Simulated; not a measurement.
# O12Pr4Cr4, PBE: a self-consistent calculation at fixed positions

Program: an electronic-structure code (development build), plane waves with its own PAW datasets. The cell is a slab in vacuum. It was generated, and needn't be a real material.

## Input

Lengths are in Å, energies in eV and positions fractional. Keys for the starting density, mixing and convergence are left out.

```yaml
crystal:
  lattice:
    - [3.980991, 0.0, 0.0]
    - [0.122404, -3.844707, 0.0]
    - [0.0, 0.0, 27.533113]
  atoms:
    - { symbol: O, position: [0.532986, 0.961454, 0.038825] }
    - { symbol: O, position: [0.554632, 0.06523, 0.173165] }
    - { symbol: O, position: [0.526702, 0.131361, 0.313295] }
    - { symbol: O, position: [0.565044, 0.135868, 0.446705] }
    - { symbol: O, position: [0.00219, 0.455762, 0.035961] }
    - { symbol: O, position: [0.108488, 0.567597, 0.177517] }
    - { symbol: O, position: [0.08561, 0.6079, 0.316165] }
    - { symbol: O, position: [0.112273, 0.640296, 0.451536] }
    - { symbol: O, position: [0.543205, 0.543627, 0.095809] }
    - { symbol: O, position: [0.548565, 0.50382, 0.243574] }
    - { symbol: O, position: [0.545928, 0.560267, 0.382103] }
    - { symbol: O, position: [0.655229, 0.629329, 0.511389] }
    - { symbol: Pr, position: [0.983241, 0.984718, 0.112974] }
    - { symbol: Pr, position: [0.098354, 0.036122, 0.23493] }
    - { symbol: Pr, position: [0.088969, 0.144256, 0.375829] }
    - { symbol: Pr, position: [0.178228, 0.139112, 0.510995] }
    - { symbol: Cr, position: [0.471505, 0.460329, 0.030436] }
    - { symbol: Cr, position: [0.544267, 0.542126, 0.170966] }
    - { symbol: Cr, position: [0.5865, 0.588245, 0.31038] }
    - { symbol: Cr, position: [0.529435, 0.647051, 0.446304] }
kpoints:
  mp_grid: { grid: [5, 5, 1], shift: [0.0, 0.5, 0.0] }
magnetization:
  spin_polarized: false
scf:
  occupations: { method: fermi_dirac }
  lower_state_search: "off"
hamiltonian:
  pseudopotentials: { kind: paw }
  xc: pbe
basis:
  ecutwfc: 420
```

## Result

- Free energy: -48068.9695 eV per cell, -2403.4485 eV per atom (its zero depends on the PAW datasets)
- Energy extrapolated to zero smearing: -48067.9497 eV per cell
- Valence electrons: 180
- k-points at the start of the run: 13
- Spin: not polarised

Electrons near each atom are the smooth valence density's integral over a sphere (radii in Å: O 0.95, Pr 1.40, Cr 1.40). The spheres may overlap, only waves up to 11 Å⁻¹ are summed, and the values aren't ionic charges.

| Atom | Electrons |
|---|---|
| O 1 | 5.61 |
| O 2 | 5.77 |
| O 3 | 5.74 |
| O 4 | 5.74 |
| O 5 | 5.58 |
| O 6 | 5.80 |
| O 7 | 5.69 |
| O 8 | 5.80 |
| O 9 | 5.68 |
| O 10 | 5.71 |
| O 11 | 5.76 |
| O 12 | 5.62 |
| Pr 13 | 10.40 |
| Pr 14 | 10.41 |
| Pr 15 | 10.41 |
| Pr 16 | 10.44 |
| Cr 17 | 14.08 |
| Cr 18 | 14.77 |
| Cr 19 | 14.64 |
| Cr 20 | 15.55 |

Long-wave Fourier components of the smooth valence density, as its integral over the cell times exp(-iG·r), in electrons:

| h k l | d, Å | Re | Im |
|---|---|---|---|
| 0 0 1 | 27.533 | -13.2 | -103 |
| 0 0 2 | 13.767 | 15.7 | -2.64 |
| 0 0 3 | 9.178 | -12.4 | -31.0 |
| 0 0 4 | 6.883 | 14.2 | -1.70 |
| 0 0 5 | 5.507 | -4.72 | -13.2 |
| 0 0 6 | 4.589 | 25.1 | -5.68 |
| 1 0 0 | 3.979 | -36.9 | -0.90 |
| 1 0 1 | 3.938 | 1.25 | 24.0 |
| 1 0 -1 | 3.938 | -2.08 | -16.5 |
| 0 0 7 | 3.933 | 2.99 | -36.8 |
| 0 1 0 | 3.845 | -30.3 | 8.32 |
| 1 0 2 | 3.822 | -5.07 | -5.38 |
| 1 0 -2 | 3.822 | -8.48 | -0.46 |
| 0 1 1 | 3.808 | 2.35 | 12.4 |

This state isn't known to be the ground state.
